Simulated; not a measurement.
# F2O2Br2Pb4, Hartree-Fock: a self-consistent calculation at fixed positions

Program: an electronic-structure code (development build), plane waves with its own PAW datasets. The cell is a known structure type with other elements put in, at an estimated volume. It was generated, and needn't be a real material.

## Input

Lengths are in Å, energies in eV and positions fractional. Keys for the starting density, mixing and convergence are left out.

```yaml
crystal:
  lattice:
    - [-5.818092, 0.0, 0.0]
    - [0.0, -5.792603, 0.0]
    - [0.0, 2.896301, 6.342439]
  atoms:
    - { symbol: F, position: [0.5, 0.25, 0.5] }
    - { symbol: F, position: [0.5, 0.75, 0.5] }
    - { symbol: O, position: [0.0, 0.25, 0.5] }
    - { symbol: O, position: [0.0, 0.75, 0.5] }
    - { symbol: Br, position: [0.7773, 0.25, 0.0] }
    - { symbol: Br, position: [0.2227, 0.75, 0.0] }
    - { symbol: Pb, position: [0.77954, 0.89651, 0.29302] }
    - { symbol: Pb, position: [0.22046, 0.39651, 0.29302] }
    - { symbol: Pb, position: [0.77954, 0.60349, 0.70698] }
    - { symbol: Pb, position: [0.22046, 0.10349, 0.70698] }
kpoints:
  mp_grid: { grid: [2, 2, 2], shift: [0, 0, 0] }
magnetization:
  spin_polarized: false
scf:
  occupations: { method: cold, width: 0.1227 }
hamiltonian:
  pseudopotentials: { kind: paw }
  xc: hf
basis:
  ecutwfc: 420
```

## Result

The hybrid ran on the mesh above. Its free energy and density were then corrected to a 3×4×3 mesh, by adding the change that a PBE run showed between the two meshes.

- Free energy: -55296.9102 eV per cell, -5529.6910 eV per atom (its zero depends on the PAW datasets)
- Valence electrons: 96
- k-points at the start of the run: 6
- Spin: not polarised

Electrons near each atom are the smooth valence density's integral over a sphere (radii in Å: F 0.96, O 0.95, Br 1.40, Pb 1.40). The spheres may overlap, only waves up to 11 Å⁻¹ are summed, and the values aren't ionic charges.

| Atom | Electrons |
|---|---|
| F 1 | 6.83 |
| F 2 | 6.83 |
| O 3 | 5.78 |
| O 4 | 5.78 |
| Br 5 | 6.18 |
| Br 6 | 6.18 |
| Pb 7 | 11.73 |
| Pb 8 | 11.73 |
| Pb 9 | 11.73 |
| Pb 10 | 11.73 |

Long-wave Fourier components of the smooth valence density, as its integral over the cell times exp(-iG·r), in electrons:

| h k l | d, Å | Re | Im |
|---|---|---|---|
| 0 0 1 | 6.342 | -25.6 | 0.00 |
| 1 0 0 | 5.818 | 8.29 | 0.00 |
| 1 0 1 | 4.287 | 1.50 | 0.00 |
| 1 0 -1 | 4.287 | 1.50 | 0.00 |
| 1 1 0 | 3.906 | -13.8 | 0.00 |
| 1 1 -1 | 3.906 | -13.8 | 0.00 |
| 1 -1 0 | 3.906 | 13.8 | 0.00 |
| 1 -1 1 | 3.906 | 13.8 | 0.00 |
| 0 0 2 | 3.171 | 0.38 | 0.00 |
| 1 1 1 | 2.945 | 32.1 | 0.00 |
| 1 1 -2 | 2.945 | 32.1 | 0.00 |
| 1 -1 2 | 2.945 | -32.1 | 0.00 |
| 1 -1 -1 | 2.945 | -32.1 | 0.00 |
| 2 0 0 | 2.909 | -12.1 | 0.00 |

This state isn't known to be the ground state.
